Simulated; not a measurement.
# La4RuLiO8, r2SCAN: a self-consistent calculation at fixed positions

Program: an electronic-structure code (development build), plane waves with its own PAW datasets. The cell is a crystal's, with a point defect. It was generated, and needn't be a real material.

## Input

Lengths are in Å, energies in eV and positions fractional. Keys for the starting density, mixing and convergence are left out.

```yaml
crystal:
  lattice:
    - [-5.283486, -0.085689, -0.006586]
    - [-0.085677, -5.289868, -0.040623]
    - [0.051086, 2.695815, 6.763262]
  atoms:
    - { symbol: La, position: [0.998693, 0.373145, 0.740953] }
    - { symbol: La, position: [0.95955, 0.679256, 0.299566] }
    - { symbol: La, position: [0.509089, 0.881436, 0.715308] }
    - { symbol: La, position: [0.527832, 0.152984, 0.26058] }
    - { symbol: Ru, position: [0.001038, 0.990352, 0.008842] }
    - { symbol: Li, position: [0.497786, 0.44902, 0.003928] }
    - { symbol: O, position: [0.761904, 0.757576, 0.040205] }
    - { symbol: O, position: [0.217347, 0.222655, 0.010223] }
    - { symbol: O, position: [0.774917, 0.267669, 0.012425] }
    - { symbol: O, position: [0.265869, 0.842885, 0.031803] }
    - { symbol: O, position: [0.965908, 0.142523, 0.384045] }
    - { symbol: O, position: [0.970442, 0.771979, 0.671622] }
    - { symbol: O, position: [0.493146, 0.645832, 0.352744] }
    - { symbol: O, position: [0.497991, 0.337752, 0.637348] }
kpoints:
  mp_grid: { grid: [4, 4, 3], shift: [0.0, 0.5, 0.0] }
magnetization:
  spin_polarized: false
scf:
  occupations: { method: fermi_dirac }
  lower_state_search: "off"
hamiltonian:
  pseudopotentials: { kind: paw }
  xc: r2scan
basis:
  ecutwfc: 500
```

## Result

- Free energy: -35717.5658 eV per cell, -2551.2547 eV per atom (its zero depends on the PAW datasets)
- Energy extrapolated to zero smearing: -35717.4830 eV per cell
- Valence electrons: 111
- k-points at the start of the run: 24
- Spin: not polarised

Electrons near each atom are the smooth valence density's integral over a sphere (radii in Å: La 1.40, Ru 1.40, Li 1.40, O 0.95). The spheres may overlap, only waves up to 11 Å⁻¹ are summed, and the values aren't ionic charges.

| Atom | Electrons |
|---|---|
| La 1 | 8.23 |
| La 2 | 8.29 |
| La 3 | 8.17 |
| La 4 | 8.34 |
| Ru 5 | 17.62 |
| Li 6 | 3.98 |
| O 7 | 5.86 |
| O 8 | 5.99 |
| O 9 | 5.89 |
| O 10 | 6.07 |
| O 11 | 5.69 |
| O 12 | 5.68 |
| O 13 | 5.66 |
| O 14 | 5.61 |

Long-wave Fourier components of the smooth valence density, as its integral over the cell times exp(-iG·r), in electrons:

| h k l | d, Å | Re | Im |
|---|---|---|---|
| 0 0 1 | 6.742 | 19.7 | -3.11 |
| 1 0 0 | 5.281 | 12.2 | 5.67 |
| 0 1 -1 | 4.948 | 13.3 | 1.28 |
| 0 1 0 | 4.897 | 13.3 | 0.28 |
| 1 0 -1 | 4.162 | 9.06 | -2.97 |
| 1 0 1 | 4.154 | 13.7 | -0.60 |
| 1 1 -1 | 3.668 | 5.64 | 0.45 |
| 1 1 0 | 3.644 | 8.17 | -0.32 |
| 1 -1 1 | 3.556 | 6.33 | -7.23 |
| 1 -1 0 | 3.540 | 11.0 | -5.17 |
| 0 1 -2 | 3.450 | 10.3 | -2.22 |
| 0 1 1 | 3.399 | 13.9 | -4.52 |
| 0 0 2 | 3.371 | 8.70 | -5.27 |
| 1 1 -2 | 2.919 | 9.74 | -10.8 |

This state isn't known to be the ground state.
